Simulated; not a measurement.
# Ca2Mn2Bi4, r2SCAN with spin-orbit coupling: a self-consistent calculation at fixed positions

Program: an electronic-structure code (development build), plane waves with its own PAW datasets. The cell is strained, with displaced atoms. It was generated, and needn't be a real material.

## Input

Lengths are in Å, energies in eV and positions fractional. Keys for the starting density, mixing and convergence are left out.

```yaml
crystal:
  lattice:
    - [4.548309, -0.002601, -0.001741]
    - [-0.002601, 4.546001, -8.9e-05]
    - [-0.004286, -0.000219, 11.200921]
  atoms:
    - { symbol: Ca, position: [0.989936, 0.515171, 0.729632] }
    - { symbol: Ca, position: [0.530748, 0.031983, 0.269127] }
    - { symbol: Mn, position: [0.971222, 0.004017, 0.006824] }
    - { symbol: Mn, position: [0.491166, 0.518174, 0.99922] }
    - { symbol: Bi, position: [0.990951, 0.990353, 0.499525] }
    - { symbol: Bi, position: [0.493432, 0.52716, 0.501457] }
    - { symbol: Bi, position: [0.992597, 0.496127, 0.16056] }
    - { symbol: Bi, position: [0.502892, 0.00984, 0.841119] }
kpoints:
  mp_grid: { grid: [4, 4, 2], shift: [0.0, 0.0, 0.5] }
magnetization:
  noncollinear: true
  spin_orbit: true
scf:
  occupations: { method: fermi_dirac }
hamiltonian:
  pseudopotentials: { kind: paw_fr }
  xc: r2scan
basis:
  ecutwfc: 500
```

## Result

- Free energy: -60955.6098 eV per cell, -7619.4512 eV per atom (its zero depends on the PAW datasets)
- Energy extrapolated to zero smearing: -60955.4390 eV per cell
- Valence electrons: 110
- k-points at the start of the run: 16
- Spin: spinor wavefunctions, with every site's spin moment under 0.01 μB

Electrons near each atom are the smooth valence density's integral over a sphere (radii in Å: Ca 1.40, Mn 1.40, Bi 1.40). The spheres may overlap, only waves up to 11 Å⁻¹ are summed, and the values aren't ionic charges.

| Atom | Electrons |
|---|---|
| Ca 1 | 8.32 |
| Ca 2 | 8.33 |
| Mn 3 | 14.04 |
| Mn 4 | 14.03 |
| Bi 5 | 12.94 |
| Bi 6 | 12.94 |
| Bi 7 | 12.98 |
| Bi 8 | 12.97 |

Long-wave Fourier components of the smooth valence density, as its integral over the cell times exp(-iG·r), in electrons:

| h k l | d, Å | Re | Im |
|---|---|---|---|
| 0 0 1 | 11.201 | 13.6 | -0.56 |
| 0 0 2 | 5.601 | 25.2 | -1.18 |
| 1 0 0 | 4.548 | -0.09 | 4.36 |
| 0 1 0 | 4.546 | 0.09 | 1.96 |
| 1 0 -1 | 4.215 | -1.64 | 6.41 |
| 1 0 1 | 4.213 | 0.93 | -3.37 |
| 0 1 -1 | 4.212 | 1.85 | -5.24 |
| 0 1 1 | 4.212 | -1.68 | 1.70 |
| 0 0 3 | 3.734 | -10.6 | -0.79 |
| 1 0 -2 | 3.532 | -0.69 | 20.4 |
| 0 1 -2 | 3.530 | -0.35 | -14.8 |
| 0 1 2 | 3.530 | 1.16 | 23.1 |
| 1 0 2 | 3.529 | -0.24 | -20.9 |
| 1 -1 0 | 3.217 | 9.44 | 4.29 |

A later search on this cell and these settings reached a lower state, so the state above isn't the ground state.
